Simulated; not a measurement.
# PdCoO2, ωPBEh: a self-consistent calculation at fixed positions

Program: an electronic-structure code (development build), plane waves with its own PAW datasets. The cell is strained, with displaced atoms. It was generated, and needn't be a real material.

## Input

Lengths are in Å, energies in eV and positions fractional. Keys for the starting density, mixing and convergence are left out.

```yaml
crystal:
  lattice:
    - [1.454552, 2.514138, 0.002027]
    - [-1.454337, 2.514014, -0.000301]
    - [0.004805, -1.673963, 6.086782]
  atoms:
    - { symbol: Pd, position: [0.026184, 0.951551, 0.994153] }
    - { symbol: Co, position: [0.557575, 0.439285, 0.508791] }
    - { symbol: O, position: [0.048451, 0.206864, 0.348086] }
    - { symbol: O, position: [0.861987, 0.942106, 0.684899] }
kpoints:
  mp_grid: { grid: [5, 5, 2], shift: [0, 0, 0] }
magnetization:
  spin_polarized: false
scf:
  occupations: { method: methfessel_paxton, width: 0.2335 }
hamiltonian:
  pseudopotentials: { kind: paw }
  xc: wpbeh
basis:
  ecutwfc: 420
```

## Result

The hybrid ran on the mesh above. Its free energy and density were then corrected to a 7×7×3 mesh, by adding the change that a PBE run showed between the two meshes.

- Free energy: -13229.8752 eV per cell, -3307.4688 eV per atom (its zero depends on the PAW datasets)
- Valence electrons: 47
- k-points at the start of the run: 26
- Spin: not polarised

Electrons near each atom are the smooth valence density's integral over a sphere (radii in Å: Pd 1.40, Co 1.39, O 0.95). The spheres may overlap, only waves up to 11 Å⁻¹ are summed, and the values aren't ionic charges.

| Atom | Electrons |
|---|---|
| Pd 1 | 17.34 |
| Co 2 | 17.85 |
| O 3 | 5.78 |
| O 4 | 5.81 |

Long-wave Fourier components of the smooth valence density, as its integral over the cell times exp(-iG·r), in electrons:

| h k l | d, Å | Re | Im |
|---|---|---|---|
| 0 0 1 | 6.087 | -4.95 | 2.00 |
| 0 0 2 | 3.044 | 19.7 | 0.46 |
| 1 0 0 | 2.495 | 5.32 | 4.18 |
| 0 1 0 | 2.494 | 3.55 | -3.61 |
| 1 1 -1 | 2.490 | 4.52 | -0.35 |
| 0 1 -1 | 2.428 | 21.3 | 6.30 |
| 1 0 -1 | 2.426 | 20.2 | -4.97 |
| 1 1 0 | 2.424 | 21.5 | 1.31 |
| 1 0 1 | 2.207 | 11.9 | -6.39 |
| 0 1 1 | 2.204 | 12.1 | 9.78 |
| 1 1 -2 | 2.202 | 12.5 | 1.79 |
| 0 1 -2 | 2.074 | -6.99 | -1.27 |
| 1 1 1 | 2.072 | -7.76 | 3.42 |
| 1 0 -2 | 2.071 | -6.94 | -2.11 |

This state isn't known to be the ground state.
